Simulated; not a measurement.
# P6Sn2, PBE: a self-consistent calculation at fixed positions

Program: an electronic-structure code (development build), plane waves with its own PAW datasets. The cell is strained, with displaced atoms. It was generated, and needn't be a real material.

## Input

Lengths are in Å, energies in eV and positions fractional. Keys for the starting density, mixing and convergence are left out.

```yaml
crystal:
  lattice:
    - [3.488928, 2.09763, 3.426913]
    - [-3.543293, 2.077893, 3.496147]
    - [-0.044276, -4.130122, 3.433933]
  atoms:
    - { symbol: P, position: [0.791656, 0.267365, 0.773777] }
    - { symbol: P, position: [0.795227, 0.798297, 0.273391] }
    - { symbol: P, position: [0.263405, 0.806643, 0.79228] }
    - { symbol: P, position: [0.187695, 0.755403, 0.196806] }
    - { symbol: P, position: [0.742525, 0.200852, 0.185244] }
    - { symbol: P, position: [0.186629, 0.212405, 0.745844] }
    - { symbol: Sn, position: [0.235269, 0.25786, 0.253275] }
    - { symbol: Sn, position: [0.74667, 0.754634, 0.769459] }
kpoints:
  mp_grid: { grid: [4, 4, 4], shift: [0.5, 0.0, 0.0] }
magnetization:
  spin_polarized: false
scf:
  occupations: { method: fermi_dirac }
  lower_state_search: "off"
hamiltonian:
  pseudopotentials: { kind: paw }
  xc: pbe
basis:
  ecutwfc: 420
```

## Result

- Free energy: -16581.7421 eV per cell, -2072.7178 eV per atom (its zero depends on the PAW datasets)
- Energy extrapolated to zero smearing: -16581.7137 eV per cell
- Valence electrons: 58
- k-points at the start of the run: 32
- Spin: not polarised

Electrons near each atom are the smooth valence density's integral over a sphere (radii in Å: P 1.39, Sn 1.40). The spheres may overlap, only waves up to 11 Å⁻¹ are summed, and the values aren't ionic charges.

| Atom | Electrons |
|---|---|
| P 1 | 4.92 |
| P 2 | 4.95 |
| P 3 | 4.88 |
| P 4 | 4.94 |
| P 5 | 4.84 |
| P 6 | 4.95 |
| Sn 7 | 12.31 |
| Sn 8 | 12.36 |

Long-wave Fourier components of the smooth valence density, as its integral over the cell times exp(-iG·r), in electrons:

| h k l | d, Å | Re | Im |
|---|---|---|---|
| 0 0 1 | 5.310 | 4.59 | 0.26 |
| 0 1 0 | 5.309 | 3.74 | -0.08 |
| 1 0 0 | 5.250 | 4.98 | 0.33 |
| 1 1 0 | 3.996 | -14.1 | -0.68 |
| 0 1 1 | 3.982 | -13.5 | 1.62 |
| 1 0 1 | 3.908 | -14.1 | -0.16 |
| 1 0 -1 | 3.580 | 14.0 | 2.10 |
| 0 1 -1 | 3.562 | 13.9 | 0.78 |
| 1 -1 0 | 3.516 | 14.0 | 1.55 |
| 1 1 1 | 3.452 | 7.05 | 0.25 |
| 1 1 -1 | 2.985 | -2.88 | -0.11 |
| 1 -1 -1 | 2.951 | -1.78 | 0.15 |
| 1 -1 1 | 2.912 | -0.92 | -0.38 |
| 0 0 2 | 2.655 | -21.3 | 1.64 |

This state isn't known to be the ground state.
